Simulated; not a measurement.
# CoMo2B2, r2SCAN: a self-consistent calculation at fixed positions

Program: an electronic-structure code (development build), plane waves with its own PAW datasets. The cell is a known structure type with other elements put in, at an estimated volume. It was generated, and needn't be a real material.

## Input

Lengths are in Å, energies in eV and positions fractional. Keys for the starting density, mixing and convergence are left out.

```yaml
crystal:
  lattice:
    - [0.0, 0.0, 3.174716]
    - [3.534957, -2.28036, 1.587358]
    - [3.534957, 2.28036, -1.587358]
  atoms:
    - { symbol: Co, position: [0.0, 0.0, 0.0] }
    - { symbol: Mo, position: [0.5, 0.705, 0.705] }
    - { symbol: Mo, position: [0.5, 0.295, 0.295] }
    - { symbol: B, position: [0.8, 0.7, 0.3] }
    - { symbol: B, position: [0.2, 0.3, 0.7] }
kpoints:
  mp_grid: { grid: [7, 5, 5], shift: [0.0, 0.0, 0.0] }
magnetization:
  spin_polarized: false
scf:
  occupations: { method: fermi_dirac, width: 0.0502 }
  lower_state_search: "off"
hamiltonian:
  pseudopotentials: { kind: paw }
  xc: r2scan
basis:
  ecutwfc: 500
```

## Result

- Free energy: -15382.1316 eV per cell, -3076.4263 eV per atom (its zero depends on the PAW datasets)
- Energy extrapolated to zero smearing: -15382.1188 eV per cell
- Valence electrons: 51
- k-points at the start of the run: 54
- Spin: not polarised

Electrons near each atom are the smooth valence density's integral over a sphere (radii in Å: Co 1.39, Mo 1.40, B 1.15). The spheres may overlap, only waves up to 11 Å⁻¹ are summed, and the values aren't ionic charges.

| Atom | Electrons |
|---|---|
| Co 1 | 17.63 |
| Mo 2 | 12.97 |
| Mo 3 | 12.97 |
| B 4 | 3.23 |
| B 5 | 3.23 |

Long-wave Fourier components of the smooth valence density, as its integral over the cell times exp(-iG·r), in electrons:

| h k l | d, Å | Re | Im |
|---|---|---|---|
| 0 0 1 | 3.833 | 7.57 | 0.00 |
| 0 1 0 | 3.833 | 7.57 | 0.00 |
| 0 1 1 | 3.535 | 1.93 | 0.00 |
| 1 0 -1 | 2.896 | 13.9 | 0.00 |
| 1 1 0 | 2.896 | 13.9 | 0.00 |
| 1 0 0 | 2.606 | -0.66 | 0.00 |
| 1 1 -1 | 2.606 | -0.66 | 0.00 |
| 0 1 -1 | 2.280 | 20.1 | 0.00 |
| 1 0 -2 | 2.097 | 18.2 | 0.00 |
| 1 1 1 | 2.097 | 18.2 | 0.00 |
| 1 2 0 | 2.097 | 18.2 | 0.00 |
| 1 -1 -1 | 2.097 | 18.2 | 0.00 |
| 0 1 2 | 2.094 | 16.6 | 0.00 |
| 0 2 1 | 2.094 | 16.6 | 0.00 |

This state isn't known to be the ground state.
